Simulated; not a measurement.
# Sn2Mo2, r2SCAN: a self-consistent calculation at fixed positions

Program: an electronic-structure code (development build), plane waves with its own PAW datasets. The cell is a known structure type with other elements put in, at an estimated volume. It was generated, and needn't be a real material.

## Input

Lengths are in Å, energies in eV and positions fractional. Keys for the starting density, mixing and convergence are left out.

```yaml
crystal:
  lattice:
    - [4.06736606, 0.0, 0.0]
    - [0.0, 4.06736606, 0.0]
    - [0.0, 0.0, 5.17353666]
  atoms:
    - { symbol: Sn, position: [0.0, 0.5, 0.2385] }
    - { symbol: Sn, position: [0.5, 0.0, 0.7615] }
    - { symbol: Mo, position: [0.0, 0.0, 0.0] }
    - { symbol: Mo, position: [0.5, 0.5, 0.0] }
kpoints:
  mp_grid: { grid: [5, 5, 4], shift: [0.5, 0.5, 0.0] }
magnetization:
  spin_polarized: false
scf:
  occupations: { method: fermi_dirac, width: 0.0353 }
  lower_state_search: "off"
hamiltonian:
  pseudopotentials: { kind: paw }
  xc: r2scan
basis:
  ecutwfc: 500
```

## Result

- Free energy: -22002.9609 eV per cell, -5500.7402 eV per atom (its zero depends on the PAW datasets)
- Energy extrapolated to zero smearing: -22002.9506 eV per cell
- Valence electrons: 56
- k-points at the start of the run: 18
- Spin: not polarised

Electrons near each atom are the smooth valence density's integral over a sphere (radii in Å: Sn 1.40, Mo 1.40). The spheres may overlap, only waves up to 11 Å⁻¹ are summed, and the values aren't ionic charges.

| Atom | Electrons |
|---|---|
| Sn 1 | 13.12 |
| Sn 2 | 13.12 |
| Mo 3 | 13.37 |
| Mo 4 | 13.37 |

Long-wave Fourier components of the smooth valence density, as its integral over the cell times exp(-iG·r), in electrons:

| h k l | d, Å | Re | Im |
|---|---|---|---|
| 0 0 1 | 5.173 | 24.3 | 0.00 |
| 0 1 1 | 3.197 | 0.00 | 17.2 |
| 0 1 -1 | 3.197 | 0.00 | -17.2 |
| 1 0 1 | 3.197 | 0.00 | -17.2 |
| 1 0 -1 | 3.197 | 0.00 | 17.2 |
| 1 1 0 | 2.876 | -0.78 | 0.00 |
| 1 -1 0 | 2.876 | -0.78 | 0.00 |
| 0 0 2 | 2.587 | -1.15 | 0.00 |
| 1 1 1 | 2.514 | 11.4 | 0.00 |
| 1 1 -1 | 2.514 | 11.4 | 0.00 |
| 1 -1 1 | 2.514 | 11.4 | 0.00 |
| 1 -1 -1 | 2.514 | 11.4 | 0.00 |
| 0 1 2 | 2.183 | 0.00 | 1.93 |
| 0 1 -2 | 2.183 | 0.00 | -1.93 |

This state isn't known to be the ground state.
